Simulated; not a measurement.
# Fe2CrGe, PBEsol: a self-consistent calculation at fixed positions

Program: an electronic-structure code (development build), plane waves with its own PAW datasets. The cell is a known structure type with other elements put in, at an estimated volume. It was generated, and needn't be a real material.

## Input

Lengths are in Å, energies in eV and positions fractional. Keys for the starting density, mixing and convergence are left out.

```yaml
crystal:
  lattice:
    - [0.0, 2.941674, 2.941674]
    - [2.941674, 0.0, 2.941674]
    - [2.941674, 2.941674, 0.0]
  atoms:
    - { symbol: Fe, position: [0.25, 0.25, 0.25] }
    - { symbol: Fe, position: [0.75, 0.75, 0.75] }
    - { symbol: Cr, position: [0.0, 0.0, 0.0] }
    - { symbol: Ge, position: [0.5, 0.5, 0.5] }
kpoints:
  mp_grid: { grid: [5, 5, 5], shift: [0.0, 0.0, 0.0] }
magnetization:
  spin_polarized: false
scf:
  occupations: { method: fermi_dirac }
  lower_state_search: "off"
hamiltonian:
  pseudopotentials: { kind: paw }
  xc: pbesol
basis:
  ecutwfc: 420
```

## Result

- Free energy: -16499.9378 eV per cell, -4124.9844 eV per atom (its zero depends on the PAW datasets)
- Energy extrapolated to zero smearing: -16499.7801 eV per cell
- Valence electrons: 60
- k-points at the start of the run: 10
- Spin: not polarised

Electrons near each atom are the smooth valence density's integral over a sphere (radii in Å: Fe 1.40, Cr 1.40, Ge 1.40). The spheres may overlap, only waves up to 11 Å⁻¹ are summed, and the values aren't ionic charges.

| Atom | Electrons |
|---|---|
| Fe 1 | 16.03 |
| Fe 2 | 16.03 |
| Cr 3 | 13.62 |
| Ge 4 | 13.28 |

Long-wave Fourier components of the smooth valence density, as the integral over the cell of the density times exp(-iG·r), in electrons:

| h k l | d, Å | Re | Im |
|---|---|---|---|
| 0 1 0 | 3.397 | -0.20 | 0.00 |
| 1 0 0 | 3.397 | -0.20 | 0.00 |
| 1 1 1 | 3.397 | -0.20 | 0.00 |
| 0 0 1 | 3.397 | -0.20 | 0.00 |
| 0 1 1 | 2.942 | -3.89 | 0.00 |
| 1 0 1 | 2.942 | -3.89 | 0.00 |
| 1 1 0 | 2.942 | -3.89 | 0.00 |
| 1 1 2 | 2.080 | 31.7 | 0.00 |
| 1 -1 0 | 2.080 | 31.7 | 0.00 |
| 0 1 -1 | 2.080 | 31.7 | 0.00 |
| 1 0 -1 | 2.080 | 31.7 | 0.00 |
| 1 2 1 | 2.080 | 31.7 | 0.00 |
| 2 1 1 | 2.080 | 31.7 | 0.00 |
| 0 1 2 | 1.774 | -0.91 | 0.00 |

This state isn't known to be the ground state. Spin polarisation was switched off, and a magnetic state may lie much lower.
